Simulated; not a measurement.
# Au2HfIn3O6B2, a composed functional: a self-consistent calculation at fixed positions

Program: an electronic-structure code (development build), plane waves with its own PAW datasets. The cell is a stack of two films. It was generated, and needn't be a real material.

## Input

Lengths are in Å, energies in eV and positions fractional. Keys for the starting density, mixing and convergence are left out.

```yaml
crystal:
  lattice:
    - [4.677996, -0.065362, 0.008658]
    - [0.08572, -6.174065, -0.04096]
    - [0.012337, 0.044501, 6.776731]
  atoms:
    - { symbol: Au, position: [0.369905, 0.863418, 0.174333] }
    - { symbol: Au, position: [0.356196, 0.363146, 0.177134] }
    - { symbol: Hf, position: [0.865233, 0.610901, 0.175433] }
    - { symbol: In, position: [0.861282, 0.118592, 0.182991] }
    - { symbol: In, position: [0.68483, 0.852097, 0.77615] }
    - { symbol: In, position: [0.19906, 0.353284, 0.775814] }
    - { symbol: O, position: [0.545188, 0.533496, 0.666856] }
    - { symbol: O, position: [0.041877, 0.676106, 0.891877] }
    - { symbol: O, position: [0.977079, 0.43293, 0.512809] }
    - { symbol: O, position: [0.82957, 0.179199, 0.889021] }
    - { symbol: O, position: [0.328219, 0.032479, 0.668476] }
    - { symbol: O, position: [0.904182, 0.931753, 0.517424] }
    - { symbol: B, position: [0.679389, 0.435914, 0.513365] }
    - { symbol: B, position: [0.18117, 0.935406, 0.51283] }
kpoints:
  mp_grid: { grid: [4, 3, 3], shift: [0.0, 0.0, 0.5] }
magnetization:
  spin_polarized: false
scf:
  occupations: { method: fermi_dirac, width: 0.0327 }
  lower_state_search: "off"
hamiltonian:
  pseudopotentials: { kind: paw }
  xc:
    exchange: { pbe: { weight: 1.0, kappa: 0.707, mu: 0.1102 } }
    correlation: lda
basis:
  ecutwfc: 420
```

## Result

- Free energy: -62153.2159 eV per cell, -4439.5154 eV per atom (its zero depends on the PAW datasets)
- Energy extrapolated to zero smearing: -62153.2072 eV per cell
- Valence electrons: 145
- k-points at the start of the run: 19
- Spin: not polarised

Electrons near each atom are the smooth valence density's integral over a sphere (radii in Å: Au 1.40, Hf 1.40, In 1.40, O 0.95, B 1.15). The spheres may overlap, only waves up to 11 Å⁻¹ are summed, and the values aren't ionic charges.

| Atom | Electrons |
|---|---|
| Au 1 | 17.95 |
| Au 2 | 17.98 |
| Hf 3 | 23.93 |
| In 4 | 11.71 |
| In 5 | 11.62 |
| In 6 | 11.57 |
| O 7 | 5.90 |
| O 8 | 5.65 |
| O 9 | 5.83 |
| O 10 | 5.65 |
| O 11 | 5.86 |
| O 12 | 5.93 |
| B 13 | 4.40 |
| B 14 | 4.55 |

Long-wave Fourier components of the smooth valence density, as its integral over the cell times exp(-iG·r), in electrons:

| h k l | d, Å | Re | Im |
|---|---|---|---|
| 0 0 1 | 6.776 | 21.4 | -21.1 |
| 0 1 0 | 6.172 | -9.68 | 7.30 |
| 1 0 0 | 4.677 | 9.53 | 3.99 |
| 0 1 -1 | 4.593 | -10.2 | -4.52 |
| 0 1 1 | 4.533 | 1.69 | 11.6 |
| 1 0 1 | 3.856 | 1.25 | -1.86 |
| 1 0 -1 | 3.842 | -0.94 | 2.43 |
| 1 1 0 | 3.779 | -22.7 | 0.82 |
| 1 -1 0 | 3.678 | 5.85 | -0.32 |
| 0 0 2 | 3.388 | -38.4 | -37.6 |
| 1 1 -1 | 3.307 | -2.46 | 8.37 |
| 1 1 1 | 3.293 | -9.90 | 4.32 |
| 1 -1 1 | 3.248 | -22.7 | 9.39 |
| 1 -1 -1 | 3.218 | 11.6 | -7.30 |

This state isn't known to be the ground state.
